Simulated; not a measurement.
# FBi2N4Br, r2SCAN: a self-consistent calculation at fixed positions

Program: an electronic-structure code (development build), plane waves with its own PAW datasets. The cell is a known structure type with other elements put in, at an estimated volume. It was generated, and needn't be a real material.

## Input

Lengths are in Å, energies in eV and positions fractional. Keys for the starting density, mixing and convergence are left out.

```yaml
crystal:
  lattice:
    - [3.801225, 0.0, 0.0]
    - [0.0, 3.801225, 0.0]
    - [0.0, 0.0, 9.02603]
  atoms:
    - { symbol: F, position: [0.0, 0.0, 0.0] }
    - { symbol: Bi, position: [0.5, 0.5, 0.7293] }
    - { symbol: Bi, position: [0.5, 0.5, 0.2707] }
    - { symbol: "N", position: [0.5, 0.0, 0.854] }
    - { symbol: "N", position: [0.0, 0.5, 0.854] }
    - { symbol: "N", position: [0.5, 0.0, 0.146] }
    - { symbol: "N", position: [0.0, 0.5, 0.146] }
    - { symbol: Br, position: [0.0, 0.0, 0.5] }
kpoints:
  mp_grid: { grid: [5, 5, 2], shift: [0.0, 0.0, 0.0] }
magnetization:
  spin_polarized: false
scf:
  occupations: { method: fermi_dirac }
  lower_state_search: "off"
hamiltonian:
  pseudopotentials: { kind: paw }
  xc: r2scan
basis:
  ecutwfc: 500
```

## Result

- Free energy: -29946.8490 eV per cell, -3743.3561 eV per atom (its zero depends on the PAW datasets)
- Energy extrapolated to zero smearing: -29946.7257 eV per cell
- Valence electrons: 64
- k-points at the start of the run: 12
- Spin: not polarised

Electrons near each atom are the smooth valence density's integral over a sphere (radii in Å: F 0.96, Bi 1.40, N 1.02, Br 1.40). The spheres may overlap, only waves up to 11 Å⁻¹ are summed, and the values aren't ionic charges.

| Atom | Electrons |
|---|---|
| F 1 | 6.47 |
| Bi 2 | 12.92 |
| Bi 3 | 12.92 |
| N 4 | 4.44 |
| N 5 | 4.44 |
| N 6 | 4.44 |
| N 7 | 4.44 |
| Br 8 | 6.11 |

Long-wave Fourier components of the smooth valence density, as its integral over the cell times exp(-iG·r), in electrons:

| h k l | d, Å | Re | Im |
|---|---|---|---|
| 0 0 1 | 9.026 | 8.59 | 0.00 |
| 0 0 2 | 4.513 | -14.0 | 0.00 |
| 0 1 0 | 3.801 | -9.25 | 0.00 |
| 1 0 0 | 3.801 | -9.25 | 0.00 |
| 0 1 1 | 3.503 | 4.49 | 0.00 |
| 0 1 -1 | 3.503 | 4.49 | 0.00 |
| 1 0 1 | 3.503 | 4.49 | 0.00 |
| 1 0 -1 | 3.503 | 4.49 | 0.00 |
| 0 0 3 | 3.009 | -3.45 | 0.00 |
| 0 1 2 | 2.907 | 22.7 | 0.00 |
| 0 1 -2 | 2.907 | 22.7 | 0.00 |
| 1 0 2 | 2.907 | 22.7 | 0.00 |
| 1 0 -2 | 2.907 | 22.7 | 0.00 |
| 1 1 0 | 2.688 | 9.34 | 0.00 |

This state isn't known to be the ground state.
